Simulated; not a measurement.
# Cs3Se2O8H, a composed functional: a self-consistent calculation at fixed positions

Program: an electronic-structure code (development build), plane waves with its own PAW datasets. The cell matches entry 2100809 of the Crystallography Open Database, at 0.960 times its volume per atom.

## Input

Lengths are in Å, energies in eV and positions fractional. Keys for the starting density, mixing and convergence are left out.

```yaml
crystal:
  lattice:
    - [5.37209674, 3.14845089, 0.0]
    - [5.37209674, -3.14845089, 0.0]
    - [3.1826927, 0.0, -7.70271001]
  atoms:
    - { symbol: Cs, position: [0.0, 0.0, 0.0] }
    - { symbol: Cs, position: [0.19761, 0.19761, 0.39275] }
    - { symbol: Cs, position: [0.80239, 0.80239, 0.60725] }
    - { symbol: Se, position: [0.42686, 0.42686, 0.76527] }
    - { symbol: Se, position: [0.57314, 0.57314, 0.23473] }
    - { symbol: O, position: [0.6978, 0.27512, 0.30896] }
    - { symbol: O, position: [0.72488, 0.3022, 0.69104] }
    - { symbol: O, position: [0.3022, 0.72488, 0.69104] }
    - { symbol: O, position: [0.27512, 0.6978, 0.30896] }
    - { symbol: O, position: [0.3905, 0.3905, 0.9789] }
    - { symbol: O, position: [0.6095, 0.6095, 0.0211] }
    - { symbol: O, position: [0.28748, 0.28748, 0.7374] }
    - { symbol: O, position: [0.71252, 0.71252, 0.2626] }
    - { symbol: H, position: [0.5, 0.5, 0.0] }
kpoints:
  mp_grid: { grid: [4, 4, 3], shift: [0.5, 0.5, 0.5] }
magnetization:
  spin_polarized: false
scf:
  occupations: { method: methfessel_paxton, width: 0.0125 }
  lower_state_search: "off"
hamiltonian:
  pseudopotentials: { kind: paw }
  xc: { exchange: { pbe: 0.52, rpw86: 0.48 }, correlation: pbesol }
basis:
  ecutwfc: 420
```

## Result

- Free energy: -32690.9310 eV per cell, -2335.0665 eV per atom (its zero depends on the PAW datasets)
- Energy extrapolated to zero smearing: -32690.9310 eV per cell
- Valence electrons: 108
- k-points at the start of the run: 16
- Spin: not polarised

Electrons near each atom are the smooth valence density's integral over a sphere (radii in Å: Cs 1.40, Se 1.40, O 0.95, H 0.66). The spheres may overlap, only waves up to 11 Å⁻¹ are summed, and the values aren't ionic charges.

| Atom | Electrons |
|---|---|
| Cs 1 | 6.69 |
| Cs 2 | 6.69 |
| Cs 3 | 6.69 |
| Se 4 | 18.72 |
| Se 5 | 18.72 |
| O 6 | 5.83 |
| O 7 | 5.83 |
| O 8 | 5.83 |
| O 9 | 5.83 |
| O 10 | 5.84 |
| O 11 | 5.84 |
| O 12 | 5.83 |
| O 13 | 5.83 |
| H 14 | 0.75 |

Long-wave Fourier components of the smooth valence density, as its integral over the cell times exp(-iG·r), in electrons:

| h k l | d, Å | Re | Im |
|---|---|---|---|
| 0 0 1 | 7.703 | 1.64 | 0.00 |
| 0 1 0 | 5.318 | -31.4 | 0.00 |
| 1 0 0 | 5.318 | -31.4 | 0.00 |
| 1 1 1 | 5.167 | -18.0 | 0.00 |
| 1 1 0 | 4.965 | 27.4 | 0.00 |
| 0 1 1 | 4.866 | 9.65 | 0.00 |
| 1 0 1 | 4.866 | 9.65 | 0.00 |
| 0 1 -1 | 4.010 | -22.0 | 0.00 |
| 1 0 -1 | 4.010 | -22.0 | 0.00 |
| 0 0 2 | 3.851 | -31.8 | 0.00 |
| 1 1 2 | 3.834 | -17.1 | 0.00 |
| 1 1 -1 | 3.595 | 30.6 | 0.00 |
| 0 1 2 | 3.475 | 31.9 | 0.00 |
| 1 0 2 | 3.475 | 31.9 | 0.00 |

This state isn't known to be the ground state.
